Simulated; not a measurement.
# Bi4Ru6, r2SCAN: a self-consistent calculation at fixed positions

Program: an electronic-structure code (development build), plane waves with its own PAW datasets. The cell is a known structure type with other elements put in, at an estimated volume. It was generated, and needn't be a real material.

## Input

Lengths are in Å, energies in eV and positions fractional. Keys for the starting density, mixing and convergence are left out.

```yaml
crystal:
  lattice:
    - [3.956508, 4.051789, 0.0]
    - [3.956508, -4.051789, 0.0]
    - [2.089843, 0.0, -7.686594]
  atoms:
    - { symbol: Bi, position: [0.8777, 0.31344, 0.8396] }
    - { symbol: Bi, position: [0.68656, 0.1223, 0.6604] }
    - { symbol: Bi, position: [0.1223, 0.68656, 0.1604] }
    - { symbol: Bi, position: [0.31344, 0.8777, 0.3396] }
    - { symbol: Ru, position: [0.75921, 0.66429, 0.51484] }
    - { symbol: Ru, position: [0.33571, 0.24079, 0.98516] }
    - { symbol: Ru, position: [0.24079, 0.33571, 0.48516] }
    - { symbol: Ru, position: [0.66429, 0.75921, 0.01484] }
    - { symbol: Ru, position: [0.16063, 0.83937, 0.75] }
    - { symbol: Ru, position: [0.83937, 0.16063, 0.25] }
kpoints:
  mp_grid: { grid: [3, 3, 3], shift: [0.0, 0.0, 0.0] }
magnetization:
  spin_polarized: false
scf:
  occupations: { method: fermi_dirac }
  lower_state_search: "off"
hamiltonian:
  pseudopotentials: { kind: paw }
  xc: r2scan
basis:
  ecutwfc: 500
```

## Result

- Free energy: -84966.4125 eV per cell, -8496.6413 eV per atom (its zero depends on the PAW datasets)
- Energy extrapolated to zero smearing: -84966.0201 eV per cell
- Valence electrons: 156
- k-points at the start of the run: 10
- Spin: not polarised

Electrons near each atom are the smooth valence density's integral over a sphere (radii in Å: Bi 1.40, Ru 1.40). The spheres may overlap, only waves up to 11 Å⁻¹ are summed, and the values aren't ionic charges.

| Atom | Electrons |
|---|---|
| Bi 1 | 13.06 |
| Bi 2 | 13.06 |
| Bi 3 | 13.06 |
| Bi 4 | 13.06 |
| Ru 5 | 14.68 |
| Ru 6 | 14.68 |
| Ru 7 | 14.68 |
| Ru 8 | 14.68 |
| Ru 9 | 14.62 |
| Ru 10 | 14.62 |

Long-wave Fourier components of the smooth valence density, as its integral over the cell times exp(-iG·r), in electrons:

| h k l | d, Å | Re | Im |
|---|---|---|---|
| 0 1 0 | 5.557 | 10.1 | 0.00 |
| 1 0 0 | 5.557 | 10.1 | 0.00 |
| 0 1 1 | 4.977 | 10.9 | 0.00 |
| 1 0 1 | 4.977 | -10.9 | 0.00 |
| 0 1 -1 | 4.144 | -6.55 | 0.00 |
| 1 0 -1 | 4.144 | 6.55 | 0.00 |
| 1 -1 0 | 4.052 | -8.13 | 0.00 |
| 0 0 2 | 3.843 | 5.54 | 0.00 |
| 1 1 0 | 3.818 | -3.82 | 0.00 |
| 1 -1 1 | 3.584 | 9.98 | 0.00 |
| 1 -1 -1 | 3.584 | -9.98 | 0.00 |
| 0 1 2 | 3.488 | -12.7 | 0.00 |
| 1 0 2 | 3.488 | -12.7 | 0.00 |
| 1 1 2 | 3.154 | -36.0 | 0.00 |

This state isn't known to be the ground state.
